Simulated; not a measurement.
# Nb2B2O8, r2SCAN: a self-consistent calculation at fixed positions

Program: an electronic-structure code (development build), plane waves with its own PAW datasets. The cell is strained, with displaced atoms. It was generated, and needn't be a real material.

## Input

Lengths are in Å, energies in eV and positions fractional. Keys for the starting density, mixing and convergence are left out.

```yaml
crystal:
  lattice:
    - [-3.269639, 3.276038, 2.755087]
    - [3.269767, -3.266017, 2.74386]
    - [3.206678, 3.203056, -2.743715]
  atoms:
    - { symbol: Nb, position: [0.882357, 0.129315, 0.744044] }
    - { symbol: Nb, position: [0.103253, 0.867699, 0.254897] }
    - { symbol: B, position: [0.645192, 0.376407, 0.245917] }
    - { symbol: B, position: [0.386604, 0.628209, 0.761888] }
    - { symbol: O, position: [0.256781, 0.188724, 0.05877] }
    - { symbol: O, position: [0.218206, 0.64986, 0.92462] }
    - { symbol: O, position: [0.642033, 0.219927, 0.430756] }
    - { symbol: O, position: [0.207099, 0.273397, 0.567721] }
    - { symbol: O, position: [0.729096, 0.798886, 0.917801] }
    - { symbol: O, position: [0.798902, 0.757359, 0.444953] }
    - { symbol: O, position: [0.370904, 0.796402, 0.563384] }
    - { symbol: O, position: [0.802056, 0.381818, 0.081004] }
kpoints:
  mp_grid: { grid: [4, 4, 4], shift: [0.5, 0.5, 0.5] }
magnetization:
  spin_polarized: false
scf:
  occupations: { method: fermi_dirac }
  lower_state_search: "off"
hamiltonian:
  pseudopotentials: { kind: paw }
  xc: r2scan
basis:
  ecutwfc: 500
```

## Result

- Free energy: -14000.0876 eV per cell, -1166.6740 eV per atom (its zero depends on the PAW datasets)
- Energy extrapolated to zero smearing: -14000.0876 eV per cell
- Valence electrons: 80
- k-points at the start of the run: 32
- Spin: not polarised

Electrons near each atom are the smooth valence density's integral over a sphere (radii in Å: Nb 1.40, B 1.15, O 0.95). The spheres may overlap, only waves up to 11 Å⁻¹ are summed, and the values aren't ionic charges.

| Atom | Electrons |
|---|---|
| Nb 1 | 11.49 |
| Nb 2 | 11.37 |
| B 3 | 4.60 |
| B 4 | 4.82 |
| O 5 | 5.77 |
| O 6 | 5.87 |
| O 7 | 5.86 |
| O 8 | 5.87 |
| O 9 | 5.91 |
| O 10 | 5.85 |
| O 11 | 5.81 |
| O 12 | 5.98 |

Long-wave Fourier components of the smooth valence density, as the integral over the cell of the density times exp(-iG·r), in electrons:

| h k l | d, Å | Re | Im |
|---|---|---|---|
| 1 -1 0 | 4.625 | 1.59 | 0.48 |
| 0 0 1 | 4.536 | -1.07 | 0.79 |
| 1 0 0 | 4.200 | 8.84 | 0.78 |
| 0 1 0 | 4.192 | 7.97 | 0.91 |
| 1 0 -1 | 4.191 | 5.87 | 0.26 |
| 0 1 -1 | 4.185 | -7.36 | -0.01 |
| 1 -1 1 | 3.239 | -23.3 | -0.13 |
| 1 -1 -1 | 3.238 | 22.7 | -1.54 |
| 1 1 -1 | 2.749 | -1.28 | -0.97 |
| 2 -1 0 | 2.582 | 4.63 | -0.97 |
| 2 -1 -1 | 2.580 | 0.16 | 0.48 |
| 1 -2 0 | 2.577 | 5.67 | 0.12 |
| 1 -2 1 | 2.575 | 1.43 | 0.17 |
| 1 0 1 | 2.551 | 3.41 | -1.61 |

This state isn't known to be the ground state.
